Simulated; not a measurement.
# S4HgOs2, PBE with spin-orbit coupling: a self-consistent calculation at fixed positions

Program: an electronic-structure code (development build), plane waves with its own PAW datasets. The cell is a known structure type with other elements put in, at an estimated volume. It was generated, and needn't be a real material.

## Input

Lengths are in Å, energies in eV and positions fractional. Keys for the starting density, mixing and convergence are left out.

```yaml
crystal:
  lattice:
    - [0.0, 5.654287, 0.0]
    - [5.654287, 0.0, 0.0]
    - [2.827144, 2.827144, -5.243731]
  atoms:
    - { symbol: S, position: [0.37, 0.38, 0.74] }
    - { symbol: S, position: [0.62, 0.11, 0.26] }
    - { symbol: S, position: [0.89, 0.88, 0.74] }
    - { symbol: S, position: [0.12, 0.63, 0.26] }
    - { symbol: Hg, position: [0.5, 0.5, 0.0] }
    - { symbol: Os, position: [0.75, 0.25, 0.5], spin: 2, spin_axis: [0.42874, 0.42874, -0.79522] }
    - { symbol: Os, position: [0.0, 0.0, 0.0], spin: 2, spin_axis: [0.42874, 0.42874, -0.79522] }
kpoints:
  mp_grid: { grid: [4, 4, 4], shift: [0.0, 0.0, 0.0] }
magnetization:
  noncollinear: true
  spin_orbit: true
scf:
  occupations: { method: methfessel_paxton, width: 0.1594 }
hamiltonian:
  pseudopotentials: { kind: paw_fr }
  xc: pbe
basis:
  ecutwfc: 420
```

## Result

- Free energy: -40287.6084 eV per cell, -5755.3726 eV per atom (its zero depends on the PAW datasets)
- Energy extrapolated to zero smearing: -40287.6094 eV per cell
- Valence electrons: 76
- k-points at the start of the run: 64
- Spin: spinor wavefunctions, with every site's spin moment under 0.01 μB

Electrons near each atom are the smooth valence density's integral over a sphere (radii in Å: S 1.32, Hg 1.40, Os 1.40). The spheres may overlap, only waves up to 11 Å⁻¹ are summed, and the values aren't ionic charges.

| Atom | Electrons |
|---|---|
| S 1 | 5.39 |
| S 2 | 5.39 |
| S 3 | 5.39 |
| S 4 | 5.39 |
| Hg 5 | 18.76 |
| Os 6 | 14.66 |
| Os 7 | 14.67 |

Long-wave Fourier components of the smooth valence density, as its integral over the cell times exp(-iG·r), in electrons:

| h k l | d, Å | Re | Im |
|---|---|---|---|
| 0 0 1 | 5.244 | 15.6 | 0.00 |
| 0 1 1 | 4.977 | -3.39 | 12.3 |
| 1 0 1 | 4.977 | -3.39 | -12.3 |
| 0 1 0 | 4.977 | -3.39 | -12.3 |
| 1 0 0 | 4.977 | -3.39 | 12.3 |
| 1 -1 0 | 3.998 | 15.0 | 0.00 |
| 1 1 1 | 3.998 | 15.0 | 0.00 |
| 1 1 2 | 3.179 | 32.1 | -11.3 |
| 1 -1 1 | 3.179 | 32.1 | 11.3 |
| 1 -1 -1 | 3.179 | 32.1 | -11.3 |
| 1 1 0 | 3.179 | 32.1 | 11.3 |
| 0 1 2 | 2.973 | -3.71 | -9.06 |
| 1 0 2 | 2.973 | -3.71 | 9.06 |
| 0 1 -1 | 2.973 | -3.71 | 9.06 |

This state isn't known to be the ground state.
